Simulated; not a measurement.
# Sm2Pd2K2O6, a composed functional: a self-consistent calculation at fixed positions

Program: an electronic-structure code (development build), plane waves with its own PAW datasets. The cell is strained, with displaced atoms. It was generated, and needn't be a real material.

## Input

Lengths are in Å, energies in eV and positions fractional. Keys for the starting density, mixing and convergence are left out.

```yaml
crystal:
  lattice:
    - [-0.04235, 3.964406, 0.115023]
    - [6.635247, -2.052828, -0.020725]
    - [1.838713, -0.22797, -7.010602]
  atoms:
    - { symbol: Sm, position: [0.591591, 0.322516, 0.924535] }
    - { symbol: Sm, position: [0.283733, 0.673677, 0.10345] }
    - { symbol: Pd, position: [0.018439, 0.002875, 0.211823] }
    - { symbol: Pd, position: [0.995479, 0.993187, 0.760262] }
    - { symbol: K, position: [0.388845, 0.720127, 0.554206] }
    - { symbol: K, position: [0.628854, 0.318192, 0.450213] }
    - { symbol: O, position: [0.840387, 0.669373, 0.854228] }
    - { symbol: O, position: [0.137073, 0.349863, 0.12901] }
    - { symbol: O, position: [0.453754, 0.984031, 0.815902] }
    - { symbol: O, position: [0.497379, 0.016897, 0.195815] }
    - { symbol: O, position: [0.193792, 0.307373, 0.707488] }
    - { symbol: O, position: [0.811159, 0.692458, 0.237484] }
kpoints:
  mp_grid: { grid: [5, 3, 3], shift: [0.5, 0.0, 0.5] }
magnetization:
  spin_polarized: false
scf:
  occupations: { method: gaussian, width: 0.0137 }
  lower_state_search: standard
hamiltonian:
  pseudopotentials: { kind: paw }
  xc: { exchange: r2scan, correlation: pbe }
basis:
  ecutwfc: 500
```

## Result

- Free energy: -36979.1625 eV per cell, -3081.5969 eV per atom (its zero depends on the PAW datasets)
- Energy extrapolated to zero smearing: -36979.1603 eV per cell
- Valence electrons: 122
- k-points at the start of the run: 23
- Spin: not polarised

Electrons near each atom are the smooth valence density's integral over a sphere (radii in Å: Sm 1.40, Pd 1.40, K 1.40, O 0.95). The spheres may overlap, only waves up to 11 Å⁻¹ are summed, and the values aren't ionic charges.

| Atom | Electrons |
|---|---|
| Sm 1 | 13.76 |
| Sm 2 | 13.88 |
| Pd 3 | 17.61 |
| Pd 4 | 17.67 |
| K 5 | 7.89 |
| K 6 | 7.90 |
| O 7 | 5.68 |
| O 8 | 5.71 |
| O 9 | 5.74 |
| O 10 | 5.76 |
| O 11 | 5.71 |
| O 12 | 5.75 |

Long-wave Fourier components of the smooth valence density, as its integral over the cell times exp(-iG·r), in electrons:

| h k l | d, Å | Re | Im |
|---|---|---|---|
| 0 0 1 | 7.012 | 24.2 | -1.29 |
| 0 1 0 | 6.407 | 16.7 | 1.13 |
| 0 1 1 | 5.450 | 8.41 | 2.11 |
| 0 1 -1 | 4.236 | -7.97 | -1.58 |
| 1 -1 0 | 3.788 | 13.6 | -6.81 |
| 1 0 0 | 3.776 | 6.86 | -6.38 |
| 1 -1 -1 | 3.530 | -5.40 | -10.2 |
| 0 0 2 | 3.506 | -24.4 | -8.99 |
| 0 1 2 | 3.457 | -21.9 | -6.26 |
| 1 0 1 | 3.348 | -0.51 | -5.01 |
| 1 0 -1 | 3.301 | 5.70 | -0.28 |
| 0 2 1 | 3.232 | -4.95 | -2.63 |
| 0 2 0 | 3.204 | 3.03 | 2.86 |
| 1 -1 1 | 3.166 | 3.62 | 0.67 |

This state isn't known to be the ground state.
